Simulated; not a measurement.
# Cu2S4Sb2, r2SCAN +U: a self-consistent calculation at fixed positions

Program: an electronic-structure code (development build), plane waves with its own PAW datasets. The cell is a known structure type with other elements put in, at an estimated volume. It was generated, and needn't be a real material.

## Input

Lengths are in Å, energies in eV and positions fractional. Keys for the starting density, mixing and convergence are left out.

```yaml
crystal:
  lattice:
    - [5.65404463, 0.0, 0.0]
    - [-0.00690722, 5.65113411, 0.0]
    - [-2.63908425, -2.64442989, 5.4759925]
  atoms:
    - { symbol: Cu, position: [0.3684, 0.6338, 0.7495] }
    - { symbol: Cu, position: [0.6316, 0.3662, 0.2505] }
    - { symbol: S, position: [0.3091, 0.1319, 0.7399] }
    - { symbol: S, position: [0.6909, 0.8681, 0.2601] }
    - { symbol: Sb, position: [0.10271, 0.89721, 0.25] }
    - { symbol: Sb, position: [0.89729, 0.10279, 0.75] }
    - { symbol: S, position: [0.1319, 0.3093, 0.2406] }
    - { symbol: S, position: [0.8681, 0.6907, 0.7594] }
kpoints:
  mp_grid: { grid: [4, 4, 4], shift: [0.5, 0.5, 0.0] }
magnetization:
  spin_polarized: true
scf:
  occupations: { method: cold, width: 0.0593 }
hamiltonian:
  pseudopotentials: { kind: paw }
  xc: r2scan
  hubbard:
    projectors: all-electron-ortho-atomic
    sites: [{ species: Cu, l: d, u_eff: 3.17 }]
basis:
  ecutwfc: 500
```

## Result

- Free energy: -29883.7218 eV per cell, -3735.4652 eV per atom (its zero depends on the PAW datasets)
- Energy extrapolated to zero smearing: -29883.7218 eV per cell
- Valence electrons: 92
- k-points at the start of the run: 32
- Spin: collinear, with every site's spin moment under 0.01 μB

Electrons near each atom are the smooth valence density's integral over a sphere (radii in Å: Cu 1.40, S 1.32, Sb 1.40). The spheres may overlap, only waves up to 11 Å⁻¹ are summed, and the values aren't ionic charges.

| Atom | Electrons |
|---|---|
| Cu 1 | 17.97 |
| Cu 2 | 17.97 |
| S 3 | 5.36 |
| S 4 | 5.36 |
| Sb 5 | 13.14 |
| Sb 6 | 13.14 |
| S 7 | 5.36 |
| S 8 | 5.36 |

Long-wave Fourier components of the smooth valence density, as the integral over the cell of the density times exp(-iG·r), in electrons:

| h k l | d, Å | Re | Im |
|---|---|---|---|
| 0 0 1 | 5.476 | -0.15 | 0.00 |
| 1 0 0 | 5.092 | -1.25 | 0.00 |
| 0 1 0 | 5.089 | -0.92 | 0.00 |
| 1 0 -1 | 4.954 | -11.9 | 0.00 |
| 0 1 -1 | 4.954 | 12.3 | 0.00 |
| 1 -1 0 | 3.999 | 9.38 | 0.00 |
| 1 1 -1 | 3.990 | -0.54 | 0.00 |
| 1 1 0 | 3.300 | 38.0 | 0.00 |
| 1 -1 1 | 3.230 | -37.3 | 0.00 |
| 1 -1 -1 | 3.229 | 37.3 | 0.00 |
| 1 1 -2 | 3.155 | -37.1 | 0.00 |
| 1 0 1 | 3.115 | 12.4 | 0.00 |
| 0 1 1 | 3.113 | -12.5 | 0.00 |
| 0 1 -2 | 3.021 | 4.72 | 0.00 |

This state isn't known to be the ground state.
